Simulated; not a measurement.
# Lu4La4Mg2, HSE06: a self-consistent calculation at fixed positions

Program: an electronic-structure code (development build), plane waves with its own PAW datasets. The cell is a known structure type with other elements put in, at an estimated volume. It was generated, and needn't be a real material.

## Input

Lengths are in Å, energies in eV and positions fractional. Keys for the starting density, mixing and convergence are left out.

```yaml
crystal:
  lattice:
    - [8.432057, 0.0, 0.0]
    - [0.0, 8.432057, 0.0]
    - [0.0, 0.0, 4.21885]
  atoms:
    - { symbol: Lu, position: [0.3805, 0.8805, 0.0] }
    - { symbol: Lu, position: [0.1195, 0.3805, 0.0] }
    - { symbol: Lu, position: [0.6195, 0.1195, 0.0] }
    - { symbol: Lu, position: [0.8805, 0.6195, 0.0] }
    - { symbol: La, position: [0.17368, 0.67368, 0.5] }
    - { symbol: La, position: [0.32632, 0.17368, 0.5] }
    - { symbol: La, position: [0.82632, 0.32632, 0.5] }
    - { symbol: La, position: [0.67368, 0.82632, 0.5] }
    - { symbol: Mg, position: [0.0, 0.0, 0.0] }
    - { symbol: Mg, position: [0.5, 0.5, 0.0] }
kpoints:
  mp_grid: { grid: [1, 1, 3], shift: [0, 0, 0] }
magnetization:
  spin_polarized: false
scf:
  occupations: { method: methfessel_paxton, width: 0.1721 }
hamiltonian:
  pseudopotentials: { kind: paw }
  xc: hse06
basis:
  ecutwfc: 420
```

## Result

The hybrid ran on the mesh above. Its free energy and density were then corrected to a 2×2×4 mesh, by adding the change that a PBE run showed between the two meshes.

- Free energy: -87791.8013 eV per cell, -8779.1801 eV per atom (its zero depends on the PAW datasets)
- Valence electrons: 164
- k-points at the start of the run: 2
- Spin: not polarised

Electrons near each atom are the smooth valence density's integral over a sphere (radii in Å: Lu 1.40, La 1.40, Mg 1.40). The spheres may overlap, only waves up to 11 Å⁻¹ are summed, and the values aren't ionic charges.

| Atom | Electrons |
|---|---|
| Lu 1 | 23.02 |
| Lu 2 | 23.02 |
| Lu 3 | 23.02 |
| Lu 4 | 23.02 |
| La 5 | 8.31 |
| La 6 | 8.31 |
| La 7 | 8.31 |
| La 8 | 8.31 |
| Mg 9 | 8.84 |
| Mg 10 | 8.84 |

Long-wave Fourier components of the smooth valence density, as its integral over the cell times exp(-iG·r), in electrons:

| h k l | d, Å | Re | Im |
|---|---|---|---|
| 1 1 0 | 5.962 | -37.0 | 0.00 |
| 1 -1 0 | 5.962 | -37.0 | 0.00 |
| 0 0 1 | 4.219 | 71.8 | 0.00 |
| 0 2 0 | 4.216 | 7.67 | 0.00 |
| 2 0 0 | 4.216 | 7.67 | 0.00 |
| 1 2 0 | 3.771 | 36.3 | 0.00 |
| 1 -2 0 | 3.771 | -36.3 | 0.00 |
| 2 1 0 | 3.771 | -36.3 | 0.00 |
| 2 -1 0 | 3.771 | 36.3 | 0.00 |
| 1 1 1 | 3.444 | -20.2 | 0.00 |
| 1 1 -1 | 3.444 | -20.2 | 0.00 |
| 1 -1 1 | 3.444 | -20.2 | 0.00 |
| 1 -1 -1 | 3.444 | -20.2 | 0.00 |
| 0 2 1 | 2.982 | 27.8 | 0.00 |

This state isn't known to be the ground state.
